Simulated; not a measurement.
# Ga2Nd2Co2, a composed functional: a self-consistent calculation at fixed positions

Program: an electronic-structure code (development build), plane waves with its own PAW datasets. The cell is a known structure type with other elements put in, then strained and with its atoms displaced. It was generated, and needn't be a real material.

## Input

Lengths are in Å, energies in eV and positions fractional. Keys for the starting density, mixing and convergence are left out.

```yaml
crystal:
  lattice:
    - [4.189462, 0.032299, 0.092649]
    - [0.032299, 4.150041, -0.011577]
    - [0.151841, -0.018973, 6.943454]
  atoms:
    - { symbol: Ga, position: [0.975042, 0.511705, 0.812273] }
    - { symbol: Ga, position: [0.489405, 0.978589, 0.204697] }
    - { symbol: Nd, position: [0.989757, 0.512596, 0.304256] }
    - { symbol: Nd, position: [0.492355, 0.95938, 0.698247] }
    - { symbol: Co, position: [0.991482, 0.003875, 0.996579] }
    - { symbol: Co, position: [0.494847, 0.496432, 0.997378] }
kpoints:
  mp_grid: { grid: [4, 4, 3], shift: [0.5, 0.5, 0.0] }
magnetization:
  spin_polarized: false
scf:
  occupations: { method: fermi_dirac }
  lower_state_search: "off"
hamiltonian:
  pseudopotentials: { kind: paw }
  xc: { exchange: { rpbe: 0.8, b88: 0.2 }, correlation: pbe }
basis:
  ecutwfc: 420
```

## Result

- Free energy: -32529.8573 eV per cell, -5421.6429 eV per atom (its zero depends on the PAW datasets)
- Energy extrapolated to zero smearing: -32529.2716 eV per cell
- Valence electrons: 88
- k-points at the start of the run: 24
- Spin: not polarised

Electrons near each atom are the smooth valence density's integral over a sphere (radii in Å: Ga 1.40, Nd 1.40, Co 1.39). The spheres may overlap, only waves up to 11 Å⁻¹ are summed, and the values aren't ionic charges.

| Atom | Electrons |
|---|---|
| Ga 1 | 12.38 |
| Ga 2 | 12.28 |
| Nd 3 | 11.57 |
| Nd 4 | 11.58 |
| Co 5 | 16.72 |
| Co 6 | 16.75 |

Long-wave Fourier components of the smooth valence density, as its integral over the cell times exp(-iG·r), in electrons:

| h k l | d, Å | Re | Im |
|---|---|---|---|
| 0 0 1 | 6.938 | 32.2 | 0.25 |
| 1 0 0 | 4.186 | -0.13 | 1.40 |
| 0 1 0 | 4.150 | -0.33 | 4.58 |
| 1 0 1 | 3.656 | -0.41 | 4.20 |
| 0 1 -1 | 3.571 | -0.13 | 2.98 |
| 0 1 1 | 3.552 | -1.52 | -4.67 |
| 1 0 -1 | 3.516 | 2.07 | -3.12 |
| 0 0 2 | 3.469 | -0.62 | 2.87 |
| 1 1 0 | 2.970 | -5.35 | -3.35 |
| 1 -1 0 | 2.924 | -5.21 | 0.04 |
| 1 1 1 | 2.758 | 22.8 | 1.60 |
| 1 0 2 | 2.731 | -0.37 | 17.4 |
| 1 -1 1 | 2.729 | 22.5 | 1.35 |
| 1 1 -1 | 2.704 | 21.2 | -0.08 |

This state isn't known to be the ground state.
